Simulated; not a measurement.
# PdSm, PBE: a self-consistent calculation at fixed positions

Program: an electronic-structure code (development build), plane waves with its own PAW datasets. The cell is a known structure type with other elements put in, then strained and with its atoms displaced. It was generated, and needn't be a real material.

## Input

Lengths are in Å, energies in eV and positions fractional. Keys for the starting density, mixing and convergence are left out.

```yaml
crystal:
  lattice:
    - [3.451706, -0.023786, 0.044506]
    - [-0.023786, 3.458889, -0.041875]
    - [0.044506, -0.041875, 3.474085]
  atoms:
    - { symbol: Pd, position: [0.977842, 0.046412, 0.923754], spin: 1.0 }
    - { symbol: Sm, position: [0.465726, 0.526499, 0.526769], spin: -5.0 }
kpoints:
  mp_grid: { grid: [5, 5, 5], shift: [0.5, 0.5, 0.5] }
magnetization:
  spin_polarized: true
scf:
  occupations: { method: fermi_dirac, width: 0.034 }
hamiltonian:
  pseudopotentials: { kind: paw }
  xc: pbe
basis:
  ecutwfc: 420
```

## Result

- Free energy: -15218.2713 eV per cell, -7609.1357 eV per atom (its zero depends on the PAW datasets)
- Energy extrapolated to zero smearing: -15218.2504 eV per cell
- Valence electrons: 34
- k-points at the start of the run: 63
- Spin: collinear
- Total spin moment of the cell: about -5.8 μB

Electrons near each atom are the smooth valence density's integral over a sphere (radii in Å: Pd 1.40, Sm 1.40). The spheres may overlap, only waves up to 11 Å⁻¹ are summed, and the values aren't ionic charges. The spin moments are the program's own, from other spheres that don't overlap.

| Atom | Electrons | Spin moment, μB |
|---|---|---|
| Pd 1 | 17.43 | 0.05 |
| Sm 2 | 13.93 | -5.46 |

Long-wave Fourier components of the smooth valence density, as its integral over the cell times exp(-iG·r), in electrons:

| h k l | d, Å | Re | Im |
|---|---|---|---|
| 0 0 1 | 3.473 | 1.71 | 7.65 |
| 0 1 0 | 3.458 | 2.65 | -2.09 |
| 1 0 0 | 3.451 | 3.16 | -0.32 |
| 0 1 -1 | 2.480 | 14.1 | -6.79 |
| 1 0 1 | 2.479 | 15.0 | 5.99 |
| 1 -1 0 | 2.459 | 15.3 | 6.64 |
| 1 1 0 | 2.426 | 16.3 | -1.12 |
| 0 1 1 | 2.421 | 15.8 | -0.48 |
| 1 0 -1 | 2.417 | 15.3 | -0.61 |
| 1 -1 1 | 2.041 | -0.62 | 4.83 |
| 1 1 1 | 1.990 | 1.79 | 2.95 |
| 1 1 -1 | 1.988 | 0.84 | -5.40 |
| 1 -1 -1 | 1.974 | 2.86 | -3.01 |
| 0 0 2 | 1.736 | 6.91 | 3.51 |

This state isn't known to be the ground state. An open f shell has many self-consistent states, and a run often ends in a higher one.
